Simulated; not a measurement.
# RbOsO4, a composed functional: a self-consistent calculation at fixed positions

Program: an electronic-structure code (development build), plane waves with its own PAW datasets. The cell is a known structure type with other elements put in, at an estimated volume. It was generated, and needn't be a real material.

## Input

Lengths are in Å, energies in eV and positions fractional. Keys for the starting density, mixing and convergence are left out.

```yaml
crystal:
  lattice:
    - [0.0, 3.61187014, 3.61187014]
    - [3.61187014, 0.0, 3.61187014]
    - [3.61187014, 3.61187014, 0.0]
  atoms:
    - { symbol: Rb, position: [0.5, 0.5, 0.5] }
    - { symbol: Os, position: [0.0, 0.0, 0.0], spin: 2.0 }
    - { symbol: O, position: [0.127, 0.127, 0.127] }
    - { symbol: O, position: [0.619, 0.127, 0.127] }
    - { symbol: O, position: [0.127, 0.127, 0.619] }
    - { symbol: O, position: [0.127, 0.619, 0.127] }
kpoints:
  mp_grid: { grid: [4, 4, 4], shift: [0, 0, 0] }
magnetization:
  spin_polarized: true
scf:
  occupations: { method: methfessel_paxton, width: 0.1527 }
hamiltonian:
  pseudopotentials: { kind: paw }
  xc:
    exchange: pbe
    correlation: pbe
    exx: { coeff: 0.396, omega: 0.325 }
basis:
  ecutwfc: 420
```

## Result

- Free energy: -16918.0100 eV per cell, -2819.6683 eV per atom (its zero depends on the PAW datasets)
- Energy extrapolated to zero smearing: -16918.0108 eV per cell
- Valence electrons: 49
- k-points at the start of the run: 8
- Spin: collinear
- Total spin moment of the cell: about 1.0 μB

Electrons near each atom are the smooth valence density's integral over a sphere (radii in Å: Rb 1.40, Os 1.40, O 0.95). The spheres may overlap, only waves up to 11 Å⁻¹ are summed, and the values aren't ionic charges. The spin moments are the program's own, from other spheres that don't overlap.

| Atom | Electrons | Spin moment, μB |
|---|---|---|
| Rb 1 | 7.49 | 0.01 |
| Os 2 | 19.12 | 0.29 |
| O 3 | 6.06 | 0.07 |
| O 4 | 6.06 | 0.07 |
| O 5 | 6.06 | 0.07 |
| O 6 | 6.06 | 0.07 |

Long-wave Fourier components of the smooth valence density, as its integral over the cell times exp(-iG·r), in electrons:

| h k l | d, Å | Re | Im |
|---|---|---|---|
| 0 0 1 | 4.171 | 12.6 | -7.84 |
| 0 1 0 | 4.171 | 12.6 | -7.84 |
| 1 0 0 | 4.171 | 12.6 | -7.84 |
| 1 1 1 | 4.171 | 12.6 | 7.84 |
| 0 1 1 | 3.612 | 14.9 | 0.00 |
| 1 0 1 | 3.612 | 14.9 | 0.00 |
| 1 1 0 | 3.612 | 14.9 | 0.00 |
| 0 1 -1 | 2.554 | 10.6 | 0.00 |
| 1 0 -1 | 2.554 | 10.6 | 0.00 |
| 1 1 2 | 2.554 | 10.6 | 0.00 |
| 1 2 1 | 2.554 | 10.6 | 0.00 |
| 1 -1 0 | 2.554 | 10.6 | 0.00 |
| 2 1 1 | 2.554 | 10.6 | 0.00 |
| 0 1 2 | 2.178 | -1.23 | -4.84 |

A later search on this cell and these settings reached a state 48 meV per atom lower, so the state above isn't the ground state.
